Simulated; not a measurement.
# Cu2Ge2Ce2, r2SCAN: a self-consistent calculation at fixed positions

Program: an electronic-structure code (development build), plane waves with its own PAW datasets. The cell is strained, with displaced atoms. It was generated, and needn't be a real material.

## Input

Lengths are in Å, energies in eV and positions fractional. Keys for the starting density, mixing and convergence are left out.

```yaml
crystal:
  lattice:
    - [2.196497, 3.794469, 0.024695]
    - [-2.170874, 3.779676, 0.070809]
    - [-0.084886, 0.101499, 7.936744]
  atoms:
    - { symbol: Cu, position: [0.340028, 0.330082, 0.236846] }
    - { symbol: Cu, position: [0.663768, 0.627846, 0.766672] }
    - { symbol: Ge, position: [0.305162, 0.358911, 0.75943] }
    - { symbol: Ge, position: [0.702787, 0.710052, 0.244225] }
    - { symbol: Ce, position: [0.964938, 0.061494, 0.010566] }
    - { symbol: Ce, position: [0.9987, 0.987868, 0.534243] }
kpoints:
  mp_grid: { grid: [5, 5, 3], shift: [0.5, 0.5, 0.0] }
magnetization:
  spin_polarized: false
scf:
  occupations: { method: fermi_dirac }
  lower_state_search: standard
hamiltonian:
  pseudopotentials: { kind: paw }
  xc: r2scan
basis:
  ecutwfc: 500
```

## Result

- Free energy: -35050.6572 eV per cell, -5841.7762 eV per atom (its zero depends on the PAW datasets)
- Energy extrapolated to zero smearing: -35050.4300 eV per cell
- Valence electrons: 90
- k-points at the start of the run: 38
- Spin: not polarised

Electrons near each atom are the smooth valence density's integral over a sphere (radii in Å: Cu 1.40, Ge 1.40, Ce 1.40). The spheres may overlap, only waves up to 11 Å⁻¹ are summed, and the values aren't ionic charges.

| Atom | Electrons |
|---|---|
| Cu 1 | 18.61 |
| Cu 2 | 18.67 |
| Ge 3 | 13.17 |
| Ge 4 | 13.09 |
| Ce 5 | 9.29 |
| Ce 6 | 9.25 |

Long-wave Fourier components of the smooth valence density, as its integral over the cell times exp(-iG·r), in electrons:

| h k l | d, Å | Re | Im |
|---|---|---|---|
| 0 0 1 | 7.934 | 4.90 | 1.44 |
| 0 0 2 | 3.967 | -41.4 | -2.52 |
| 1 0 0 | 3.795 | -11.3 | 1.81 |
| 1 1 0 | 3.786 | -14.4 | 1.80 |
| 0 1 0 | 3.771 | -16.4 | -2.28 |
| 1 1 1 | 3.451 | 12.1 | 6.36 |
| 0 1 1 | 3.448 | -8.95 | -9.04 |
| 1 0 -1 | 3.431 | 4.31 | 0.58 |
| 1 0 1 | 3.415 | -8.00 | 1.92 |
| 1 1 -1 | 3.384 | -15.3 | -9.23 |
| 0 1 -1 | 3.365 | 4.02 | 3.86 |
| 0 1 2 | 2.777 | 28.7 | -4.24 |
| 1 1 2 | 2.774 | 33.7 | -4.06 |
| 1 0 -2 | 2.750 | 30.0 | 3.15 |

This state isn't known to be the ground state.
